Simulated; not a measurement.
# Mn2Cr2Ge2, a composed functional: a self-consistent calculation at fixed positions

Program: an electronic-structure code (development build), plane waves with its own PAW datasets. The cell is a known structure type with other elements put in, at an estimated volume. It was generated, and needn't be a real material.

## Input

Lengths are in Å, energies in eV and positions fractional. Keys for the starting density, mixing and convergence are left out.

```yaml
crystal:
  lattice:
    - [3.909316, 0.0, 0.0]
    - [0.0, 3.909316, 0.0]
    - [0.0, 0.0, 5.9259]
  atoms:
    - { symbol: Mn, position: [0.0, 0.0, 0.0], spin: 4.5 }
    - { symbol: Mn, position: [0.5, 0.5, 0.0], spin: -4.5 }
    - { symbol: Cr, position: [0.5, 0.0, 0.727], spin: 3.0 }
    - { symbol: Cr, position: [0.0, 0.5, 0.273], spin: -3.0 }
    - { symbol: Ge, position: [0.5, 0.0, 0.28] }
    - { symbol: Ge, position: [0.0, 0.5, 0.72] }
kpoints:
  mp_grid: { grid: [3, 3, 2], shift: [0, 0, 0] }
magnetization:
  spin_polarized: true
scf:
  occupations: { method: gaussian, width: 0.2124 }
hamiltonian:
  pseudopotentials: { kind: paw }
  xc: { preset: r2scan0, exx: 0.069 }
basis:
  ecutwfc: 500
```

## Result

The hybrid ran on the mesh above. Its free energy and density were then corrected to a 5×5×3 mesh, by adding the change that an r2SCAN run showed between the two meshes.

- Free energy: -23176.6158 eV per cell, -3862.7693 eV per atom (its zero depends on the PAW datasets)
- Valence electrons: 86
- k-points at the start of the run: 8
- Spin: collinear
- Total spin moment of the cell: about -1.0 μB

Electrons near each atom are the smooth valence density's integral over a sphere (radii in Å: Mn 1.40, Cr 1.40, Ge 1.40). The spheres may overlap, only waves up to 11 Å⁻¹ are summed, and the values aren't ionic charges. The spin moments are the program's own, from other spheres that don't overlap.

| Atom | Electrons | Spin moment, μB |
|---|---|---|
| Mn 1 | 14.80 | -3.63 |
| Mn 2 | 14.80 | -3.63 |
| Cr 3 | 13.31 | 3.12 |
| Cr 4 | 13.31 | 3.12 |
| Ge 5 | 13.25 | -0.08 |
| Ge 6 | 13.25 | -0.08 |

Long-wave Fourier components of the smooth valence density, as its integral over the cell times exp(-iG·r), in electrons:

| h k l | d, Å | Re | Im |
|---|---|---|---|
| 0 0 1 | 5.926 | 18.7 | 0.00 |
| 0 1 1 | 3.263 | 0.00 | -0.41 |
| 0 1 -1 | 3.263 | 0.00 | 0.41 |
| 1 0 1 | 3.263 | 0.00 | 0.41 |
| 1 0 -1 | 3.263 | 0.00 | -0.41 |
| 0 0 2 | 2.963 | -15.2 | 0.00 |
| 1 1 0 | 2.764 | -16.5 | 0.00 |
| 1 -1 0 | 2.764 | -16.5 | 0.00 |
| 1 1 1 | 2.505 | 23.8 | 0.00 |
| 1 1 -1 | 2.505 | 23.8 | 0.00 |
| 1 -1 1 | 2.505 | 23.8 | 0.00 |
| 1 -1 -1 | 2.505 | 23.8 | 0.00 |
| 0 1 2 | 2.361 | 0.00 | 1.81 |
| 0 1 -2 | 2.361 | 0.00 | -1.81 |

This state isn't known to be the ground state.
